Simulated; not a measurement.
# Ag4Hg2S4, a composed functional: a self-consistent calculation at fixed positions

Program: an electronic-structure code (development build), plane waves with its own PAW datasets. The cell is a slab in vacuum. It was generated, and needn't be a real material.

## Input

Lengths are in Å, energies in eV and positions fractional. Keys for the starting density, mixing and convergence are left out.

```yaml
crystal:
  lattice:
    - [7.889255, 0.0, 0.0]
    - [0.007251, 6.574159, 0.0]
    - [0.0, 0.0, 19.91550527]
  atoms:
    - { symbol: Ag, position: [0.170664, 0.402686, 0.43058739] }
    - { symbol: Ag, position: [0.680921, 0.919224, 0.56030743] }
    - { symbol: Ag, position: [0.852946, 0.416781, 0.57319687] }
    - { symbol: Ag, position: [0.364592, 0.866583, 0.42680313] }
    - { symbol: Hg, position: [0.023457, 0.889564, 0.49023955] }
    - { symbol: Hg, position: [0.481202, 0.401289, 0.49453129] }
    - { symbol: S, position: [0.352694, 0.075014, 0.54328872] }
    - { symbol: S, position: [0.857857, 0.213327, 0.46032554] }
    - { symbol: S, position: [0.642342, 0.73028, 0.46442049] }
    - { symbol: S, position: [0.136197, 0.552955, 0.54212472] }
kpoints:
  mp_grid: { grid: [3, 3, 1], shift: [0.0, 0.0, 0.0] }
magnetization:
  spin_polarized: false
scf:
  occupations: { method: fermi_dirac }
  lower_state_search: "off"
hamiltonian:
  pseudopotentials: { kind: paw }
  xc:
    exchange: { pbe: { weight: 1.0, kappa: 0.496, mu: 0.1253 } }
    correlation: lda
efield:
  axis: 3
  dipole_correction: true
basis:
  ecutwfc: 420
```

## Result

- Free energy: -61334.3728 eV per cell, -6133.4373 eV per atom (its zero depends on the PAW datasets)
- Energy extrapolated to zero smearing: -61334.3277 eV per cell
- Valence electrons: 140
- k-points at the start of the run: 5
- Spin: not polarised

Electrons near each atom are the smooth valence density's integral over a sphere (radii in Å: Ag 1.40, Hg 1.40, S 1.32). The spheres may overlap, only waves up to 11 Å⁻¹ are summed, and the values aren't ionic charges.

| Atom | Electrons |
|---|---|
| Ag 1 | 17.93 |
| Ag 2 | 17.99 |
| Ag 3 | 17.90 |
| Ag 4 | 17.92 |
| Hg 5 | 18.50 |
| Hg 6 | 18.52 |
| S 7 | 5.10 |
| S 8 | 5.11 |
| S 9 | 5.28 |
| S 10 | 5.21 |

Long-wave Fourier components of the smooth valence density, as its integral over the cell times exp(-iG·r), in electrons:

| h k l | d, Å | Re | Im |
|---|---|---|---|
| 0 0 1 | 19.916 | -130 | -2.50 |
| 0 0 2 | 9.958 | 105 | 4.43 |
| 1 0 0 | 7.889 | 0.24 | -3.53 |
| 1 0 1 | 7.335 | -20.3 | 6.22 |
| 1 0 -1 | 7.335 | 20.3 | 0.16 |
| 0 0 3 | 6.638 | -68.8 | -5.44 |
| 0 1 0 | 6.574 | -2.98 | 3.17 |
| 0 1 1 | 6.243 | 5.02 | -3.81 |
| 0 1 -1 | 6.243 | -0.23 | -2.34 |
| 1 0 2 | 6.184 | 35.1 | -7.26 |
| 1 0 -2 | 6.184 | -36.2 | 2.64 |
| 0 1 2 | 5.486 | -5.23 | 3.68 |
| 0 1 -2 | 5.486 | 3.52 | 1.90 |
| 1 0 3 | 5.080 | -41.4 | 6.33 |

This state isn't known to be the ground state.
